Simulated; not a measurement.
# Bi2W2O8, r2SCAN: a self-consistent calculation at fixed positions

Program: an electronic-structure code (development build), plane waves with its own PAW datasets. The cell is a known structure type with other elements put in, at an estimated volume. It was generated, and needn't be a real material.

## Input

Lengths are in Å, energies in eV and positions fractional. Keys for the starting density, mixing and convergence are left out.

```yaml
crystal:
  lattice:
    - [0.0, 5.47164, 0.0]
    - [5.47164, 0.0, 0.0]
    - [2.73582, 2.73582, -6.054182]
  atoms:
    - { symbol: Bi, position: [0.5, 0.5, 0.0] }
    - { symbol: Bi, position: [0.25, 0.75, 0.5] }
    - { symbol: W, position: [0.0, 0.0, 0.0] }
    - { symbol: W, position: [0.75, 0.25, 0.5] }
    - { symbol: O, position: [0.1843, 0.3343, 0.8588] }
    - { symbol: O, position: [0.0843, 0.2069, 0.3588] }
    - { symbol: O, position: [0.9569, 0.8069, 0.8588] }
    - { symbol: O, position: [0.5569, 0.4343, 0.3588] }
    - { symbol: O, position: [0.5657, 0.9157, 0.6412] }
    - { symbol: O, position: [0.6657, 0.0431, 0.1412] }
    - { symbol: O, position: [0.7931, 0.4431, 0.6412] }
    - { symbol: O, position: [0.1931, 0.8157, 0.1412] }
kpoints:
  mp_grid: { grid: [4, 4, 3], shift: [0.0, 0.0, 0.0] }
magnetization:
  spin_polarized: false
scf:
  occupations: { method: fermi_dirac }
  lower_state_search: "off"
hamiltonian:
  pseudopotentials: { kind: paw }
  xc: r2scan
basis:
  ecutwfc: 500
```

## Result

- Free energy: -50164.4377 eV per cell, -4180.3698 eV per atom (its zero depends on the PAW datasets)
- Energy extrapolated to zero smearing: -50164.3441 eV per cell
- Valence electrons: 106
- k-points at the start of the run: 26
- Spin: not polarised

Electrons near each atom are the smooth valence density's integral over a sphere (radii in Å: Bi 1.40, W 1.40, O 0.95). The spheres may overlap, only waves up to 11 Å⁻¹ are summed, and the values aren't ionic charges.

| Atom | Electrons |
|---|---|
| Bi 1 | 12.39 |
| Bi 2 | 12.39 |
| W 3 | 14.01 |
| W 4 | 14.01 |
| O 5 | 5.77 |
| O 6 | 5.77 |
| O 7 | 5.77 |
| O 8 | 5.77 |
| O 9 | 5.77 |
| O 10 | 5.77 |
| O 11 | 5.77 |
| O 12 | 5.77 |

Long-wave Fourier components of the smooth valence density, as its integral over the cell times exp(-iG·r), in electrons:

| h k l | d, Å | Re | Im |
|---|---|---|---|
| 0 1 0 | 4.986 | 1.90 | -1.90 |
| 0 1 1 | 4.986 | 1.90 | 1.90 |
| 1 0 0 | 4.986 | 1.90 | 1.90 |
| 1 0 1 | 4.986 | 1.90 | -1.90 |
| 1 1 0 | 3.260 | 30.8 | 0.00 |
| 1 -1 1 | 3.260 | 30.8 | 0.00 |
| 1 -1 -1 | 3.260 | 30.8 | 0.00 |
| 1 1 2 | 3.260 | 30.8 | 0.00 |
| 0 1 -1 | 3.248 | 8.51 | 8.51 |
| 1 0 -1 | 3.248 | 8.51 | -8.51 |
| 0 1 2 | 3.248 | 8.51 | -8.51 |
| 1 0 2 | 3.248 | 8.51 | 8.51 |
| 0 0 2 | 3.027 | 23.1 | 0.00 |
| 0 2 1 | 2.736 | 12.9 | 0.00 |

This state isn't known to be the ground state.
